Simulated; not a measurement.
# Ni2Ga4, RPBE: a self-consistent calculation at fixed positions

Program: an electronic-structure code (development build), plane waves with its own PAW datasets. The cell is a known structure type with other elements put in, at an estimated volume. It was generated, and needn't be a real material.

## Input

Lengths are in Å, energies in eV and positions fractional. Keys for the starting density, mixing and convergence are left out.

```yaml
crystal:
  lattice:
    - [-3.06250743, 3.06250743, 2.69800365]
    - [3.06250743, -3.06250743, 2.69800365]
    - [3.06250743, 3.06250743, -2.69800365]
  atoms:
    - { symbol: Ni, position: [0.25, 0.25, 0.0] }
    - { symbol: Ni, position: [0.75, 0.75, 0.0] }
    - { symbol: Ga, position: [0.6744, 0.1744, 0.8488] }
    - { symbol: Ga, position: [0.1744, 0.3256, 0.5] }
    - { symbol: Ga, position: [0.3256, 0.8256, 0.1512] }
    - { symbol: Ga, position: [0.8256, 0.6744, 0.5] }
kpoints:
  mp_grid: { grid: [5, 5, 4], shift: [0.0, 0.0, 0.0] }
magnetization:
  spin_polarized: false
scf:
  occupations: { method: fermi_dirac, width: 0.1259 }
  lower_state_search: "off"
hamiltonian:
  pseudopotentials: { kind: paw }
  xc: rpbe
basis:
  ecutwfc: 420
```

## Result

- Free energy: -26845.3243 eV per cell, -4474.2207 eV per atom (its zero depends on the PAW datasets)
- Energy extrapolated to zero smearing: -26845.2372 eV per cell
- Valence electrons: 88
- k-points at the start of the run: 33
- Spin: not polarised

Electrons near each atom are the smooth valence density's integral over a sphere (radii in Å: Ni 1.38, Ga 1.40). The spheres may overlap, only waves up to 11 Å⁻¹ are summed, and the values aren't ionic charges.

| Atom | Electrons |
|---|---|
| Ni 1 | 17.61 |
| Ni 2 | 17.61 |
| Ga 3 | 11.86 |
| Ga 4 | 11.87 |
| Ga 5 | 11.86 |
| Ga 6 | 11.87 |

Long-wave Fourier components of the smooth valence density, as its integral over the cell times exp(-iG·r), in electrons:

| h k l | d, Å | Re | Im |
|---|---|---|---|
| 0 0 1 | 4.331 | 22.3 | 0.00 |
| 1 -1 0 | 4.331 | 22.3 | 0.00 |
| 1 -1 1 | 3.062 | 6.23 | 0.00 |
| 1 -1 -1 | 3.062 | 6.23 | 0.00 |
| 1 1 -1 | 2.698 | 8.22 | 0.00 |
| 0 1 1 | 2.442 | 23.1 | 0.00 |
| 0 1 -2 | 2.442 | -23.1 | 0.00 |
| 1 0 1 | 2.442 | -23.1 | 0.00 |
| 1 0 -2 | 2.442 | 23.1 | 0.00 |
| 1 -2 0 | 2.442 | -23.1 | 0.00 |
| 1 -2 1 | 2.442 | 23.1 | 0.00 |
| 2 -1 0 | 2.442 | 23.1 | 0.00 |
| 2 -1 -1 | 2.442 | -23.1 | 0.00 |
| 0 2 -1 | 2.290 | -29.5 | 0.00 |

This state isn't known to be the ground state.
